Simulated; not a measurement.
# SrSe, PBE: a self-consistent calculation at fixed positions

Program: an electronic-structure code (development build), plane waves with its own PAW datasets. The cell is a known structure type with other elements put in, at an estimated volume. It was generated, and needn't be a real material.

## Input

Lengths are in Å, energies in eV and positions fractional. Keys for the starting density, mixing and convergence are left out.

```yaml
crystal:
  lattice:
    - [0.0, 3.072087, 3.072087]
    - [3.072087, 0.0, 3.072087]
    - [3.072087, 3.072087, 0.0]
  atoms:
    - { symbol: Sr, position: [0.0, 0.0, 0.0] }
    - { symbol: Se, position: [0.5, 0.5, 0.5] }
kpoints:
  mp_grid: { grid: [5, 5, 5], shift: [0.0, 0.0, 0.0] }
magnetization:
  spin_polarized: false
scf:
  occupations: { method: gaussian, width: 0.071 }
  lower_state_search: "off"
hamiltonian:
  pseudopotentials: { kind: paw }
  xc: pbe
basis:
  ecutwfc: 420
```

## Result

- Free energy: -9017.3967 eV per cell, -4508.6983 eV per atom (its zero depends on the PAW datasets)
- Energy extrapolated to zero smearing: -9017.3967 eV per cell
- Valence electrons: 26
- k-points at the start of the run: 10
- Spin: not polarised

Electrons near each atom are the smooth valence density's integral over a sphere (radii in Å: Sr 1.40, Se 1.40). The spheres may overlap, only waves up to 11 Å⁻¹ are summed, and the values aren't ionic charges.

| Atom | Electrons |
|---|---|
| Sr 1 | 8.01 |
| Se 2 | 15.13 |

Long-wave Fourier components of the smooth valence density, as its integral over the cell times exp(-iG·r), in electrons:

| h k l | d, Å | Re | Im |
|---|---|---|---|
| 0 0 1 | 3.547 | -6.60 | 0.00 |
| 0 1 0 | 3.547 | -6.60 | 0.00 |
| 1 0 0 | 3.547 | -6.60 | 0.00 |
| 1 1 1 | 3.547 | -6.60 | 0.00 |
| 0 1 1 | 3.072 | 15.9 | 0.00 |
| 1 0 1 | 3.072 | 15.9 | 0.00 |
| 1 1 0 | 3.072 | 15.9 | 0.00 |
| 0 1 -1 | 2.172 | 11.2 | 0.00 |
| 1 0 -1 | 2.172 | 11.2 | 0.00 |
| 1 1 2 | 2.172 | 11.2 | 0.00 |
| 1 2 1 | 2.172 | 11.2 | 0.00 |
| 1 -1 0 | 2.172 | 11.2 | 0.00 |
| 2 1 1 | 2.172 | 11.2 | 0.00 |
| 0 1 2 | 1.853 | -5.22 | 0.00 |

This state isn't known to be the ground state.
